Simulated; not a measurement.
# Sn2Ca6H3, a composed functional: a self-consistent calculation at fixed positions

Program: an electronic-structure code (development build), plane waves with its own PAW datasets. The cell is a crystal's, with a point defect. It was generated, and needn't be a real material.

## Input

Lengths are in Å, energies in eV and positions fractional. Keys for the starting density, mixing and convergence are left out.

```yaml
crystal:
  lattice:
    - [4.565898, 5.886518, -0.184515]
    - [4.65953, -5.959523, -0.06457]
    - [0.146653, 0.055062, -5.079674]
  atoms:
    - { symbol: Sn, position: [0.691392, 0.307232, 0.754284] }
    - { symbol: Sn, position: [0.309995, 0.697614, 0.256803] }
    - { symbol: Ca, position: [0.112824, 0.888584, 0.749331] }
    - { symbol: Ca, position: [0.88607, 0.110874, 0.258033] }
    - { symbol: Ca, position: [0.592284, 0.816347, 0.745818] }
    - { symbol: Ca, position: [0.40664, 0.183837, 0.248713] }
    - { symbol: Ca, position: [0.823277, 0.589349, 0.249412] }
    - { symbol: Ca, position: [0.18964, 0.410852, 0.756889] }
    - { symbol: H, position: [0.151563, 0.151292, 0.996363] }
    - { symbol: H, position: [0.849804, 0.845768, 0.490654] }
    - { symbol: H, position: [0.154745, 0.146704, 0.499218] }
kpoints:
  mp_grid: { grid: [3, 3, 4], shift: [0.0, 0.5, 0.5] }
magnetization:
  spin_polarized: false
scf:
  occupations: { method: fermi_dirac, width: 0.1265 }
  lower_state_search: "off"
hamiltonian:
  pseudopotentials: { kind: paw }
  xc: { exchange: { rpw86: 0.61, slater: 0.39 }, correlation: pbesol }
total_charge: 1
basis:
  ecutwfc: 420
```

## Result

- Free energy: -22867.8633 eV per cell, -2078.8967 eV per atom (its zero depends on the PAW datasets)
- Energy extrapolated to zero smearing: -22867.7712 eV per cell
- Valence electrons: 90
- k-points at the start of the run: 18
- Spin: not polarised

Electrons near each atom are the smooth valence density's integral over a sphere (radii in Å: Sn 1.40, Ca 1.40, H 0.66). The spheres may overlap, only waves up to 11 Å⁻¹ are summed, and the values aren't ionic charges.

| Atom | Electrons |
|---|---|
| Sn 1 | 12.23 |
| Sn 2 | 12.24 |
| Ca 3 | 8.39 |
| Ca 4 | 8.40 |
| Ca 5 | 8.37 |
| Ca 6 | 8.39 |
| Ca 7 | 8.36 |
| Ca 8 | 8.37 |
| H 9 | 0.66 |
| H 10 | 0.66 |
| H 11 | 0.66 |

Long-wave Fourier components of the smooth valence density, as its integral over the cell times exp(-iG·r), in electrons:

| h k l | d, Å | Re | Im |
|---|---|---|---|
| 0 1 0 | 7.332 | -1.20 | -0.67 |
| 1 0 0 | 7.214 | -1.80 | -1.12 |
| 1 -1 0 | 5.921 | -7.68 | -0.35 |
| 0 0 1 | 5.073 | -1.39 | -0.04 |
| 1 1 0 | 4.607 | 11.2 | -0.86 |
| 1 0 1 | 4.266 | -5.76 | -1.11 |
| 0 1 1 | 4.234 | 4.15 | -2.01 |
| 0 1 -1 | 4.112 | -6.35 | -1.28 |
| 1 0 -1 | 4.043 | 4.39 | -0.27 |
| 1 -1 1 | 3.894 | -1.06 | -0.06 |
| 1 -1 -1 | 3.812 | -0.59 | -1.24 |
| 0 2 0 | 3.666 | -16.5 | -0.48 |
| 1 -2 0 | 3.651 | 15.9 | 1.54 |
| 2 0 0 | 3.607 | -16.5 | -0.02 |

This state isn't known to be the ground state.
